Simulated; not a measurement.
# SeRe, B3LYP: a self-consistent calculation at fixed positions

Program: an electronic-structure code (development build), plane waves with its own PAW datasets. The cell is a known structure type with other elements put in, at an estimated volume. It was generated, and needn't be a real material.

## Input

Lengths are in Å, energies in eV and positions fractional. Keys for the starting density, mixing and convergence are left out.

```yaml
crystal:
  lattice:
    - [0.0, 2.685781, 2.685781]
    - [2.685781, 0.0, 2.685781]
    - [2.685781, 2.685781, 0.0]
  atoms:
    - { symbol: Se, position: [0.5, 0.5, 0.5], spin: 0.0 }
    - { symbol: Re, position: [0.0, 0.0, 0.0], spin: 2.0 }
kpoints:
  mp_grid: { grid: [6, 6, 6], shift: [0, 0, 0] }
magnetization:
  spin_polarized: true
scf:
  occupations: { method: fermi_dirac, width: 0.0205 }
hamiltonian:
  pseudopotentials: { kind: paw }
  xc: b3lyp
basis:
  ecutwfc: 420
```

## Result

- Free energy: -16357.1728 eV per cell, -8178.5864 eV per atom (its zero depends on the PAW datasets)
- Energy extrapolated to zero smearing: -16357.1727 eV per cell
- Valence electrons: 31
- k-points at the start of the run: 16
- Spin: collinear
- Total spin moment of the cell: about 2.5 μB

Electrons near each atom are the smooth valence density's integral over a sphere (radii in Å: Se 1.40, Re 1.40). The spheres may overlap, only waves up to 11 Å⁻¹ are summed, and the values aren't ionic charges. The spin moments are the program's own, from other spheres that don't overlap.

| Atom | Electrons | Spin moment, μB |
|---|---|---|
| Se 1 | 15.32 | 0.06 |
| Re 2 | 13.45 | 1.97 |

Long-wave Fourier components of the smooth valence density, as its integral over the cell times exp(-iG·r), in electrons:

| h k l | d, Å | Re | Im |
|---|---|---|---|
| 0 0 1 | 3.101 | -2.58 | 0.00 |
| 0 1 0 | 3.101 | -2.58 | 0.00 |
| 1 0 0 | 3.101 | -2.58 | 0.00 |
| 1 1 1 | 3.101 | -2.61 | 0.00 |
| 0 1 1 | 2.686 | 17.3 | 0.00 |
| 1 0 1 | 2.686 | 17.3 | 0.00 |
| 1 1 0 | 2.686 | 17.3 | 0.00 |
| 0 1 -1 | 1.899 | 11.6 | 0.00 |
| 1 0 -1 | 1.899 | 11.6 | 0.00 |
| 1 1 2 | 1.899 | 11.5 | 0.00 |
| 1 2 1 | 1.899 | 11.5 | 0.00 |
| 1 -1 0 | 1.899 | 11.6 | 0.00 |
| 2 1 1 | 1.899 | 11.5 | 0.00 |
| 0 1 2 | 1.620 | -3.33 | 0.00 |

This state isn't known to be the ground state.
